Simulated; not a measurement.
# As2CaZn2SrPt3Al2, r2SCAN: a self-consistent calculation at fixed positions

Program: an electronic-structure code (development build), plane waves with its own PAW datasets. The cell is a stack of two films. It was generated, and needn't be a real material.

## Input

Lengths are in Å, energies in eV and positions fractional. Keys for the starting density, mixing and convergence are left out.

```yaml
crystal:
  lattice:
    - [4.776377, -0.023008, 0.05924]
    - [-2.408114, 4.19628, -0.08029]
    - [0.128061, -0.126482, 10.526759]
  atoms:
    - { symbol: As, position: [0.402884, 0.607554, 0.351896] }
    - { symbol: As, position: [0.751186, 0.333399, 0.145241] }
    - { symbol: Ca, position: [0.031263, 0.034087, 0.239627] }
    - { symbol: Zn, position: [0.459225, 0.730354, 0.050634] }
    - { symbol: Zn, position: [0.706332, 0.303853, 0.414956] }
    - { symbol: Sr, position: [0.541656, 0.365532, 0.859086] }
    - { symbol: Pt, position: [0.122896, 0.428773, 0.607427] }
    - { symbol: Pt, position: [0.034877, 0.870841, 0.620828] }
    - { symbol: Pt, position: [0.543726, 0.895715, 0.60255] }
    - { symbol: Al, position: [0.293359, 0.750499, 0.881309] }
    - { symbol: Al, position: [0.936946, 0.005565, 0.83132] }
kpoints:
  mp_grid: { grid: [4, 4, 2], shift: [0.0, 0.0, 0.5] }
magnetization:
  spin_polarized: false
scf:
  occupations: { method: fermi_dirac }
  lower_state_search: "off"
hamiltonian:
  pseudopotentials: { kind: paw }
  xc: r2scan
basis:
  ecutwfc: 500
```

## Result

- Free energy: -60443.4009 eV per cell, -5494.8546 eV per atom (its zero depends on the PAW datasets)
- Energy extrapolated to zero smearing: -60443.3281 eV per cell
- Valence electrons: 134
- k-points at the start of the run: 16
- Spin: not polarised

Electrons near each atom are the smooth valence density's integral over a sphere (radii in Å: As 1.40, Ca 1.40, Zn 1.40, Sr 1.40, Pt 1.40, Al 1.40). The spheres may overlap, only waves up to 11 Å⁻¹ are summed, and the values aren't ionic charges.

| Atom | Electrons |
|---|---|
| As 1 | 14.04 |
| As 2 | 14.07 |
| Ca 3 | 8.59 |
| Zn 4 | 11.47 |
| Zn 5 | 11.13 |
| Sr 6 | 8.44 |
| Pt 7 | 17.68 |
| Pt 8 | 17.58 |
| Pt 9 | 17.75 |
| Al 10 | 2.65 |
| Al 11 | 2.43 |

Long-wave Fourier components of the smooth valence density, as its integral over the cell times exp(-iG·r), in electrons:

| h k l | d, Å | Re | Im |
|---|---|---|---|
| 0 0 1 | 10.522 | -28.8 | 2.34 |
| 0 0 2 | 5.261 | 4.70 | -32.0 |
| 0 1 0 | 4.184 | -7.96 | 4.86 |
| 1 -1 0 | 4.164 | -12.4 | 17.1 |
| 1 0 0 | 4.131 | -10.2 | 2.79 |
| 0 1 -1 | 3.920 | 6.62 | -15.2 |
| 1 -1 1 | 3.916 | 6.11 | -7.01 |
| 1 0 1 | 3.858 | 0.96 | 16.1 |
| 0 1 1 | 3.856 | -14.1 | 5.56 |
| 1 0 -1 | 3.833 | -21.4 | -0.98 |
| 1 -1 -1 | 3.828 | 2.02 | -11.6 |
| 0 0 3 | 3.507 | 16.2 | 16.8 |
| 1 -1 2 | 3.319 | -3.90 | 20.7 |
| 0 1 -2 | 3.313 | -13.9 | 21.9 |

This state isn't known to be the ground state.
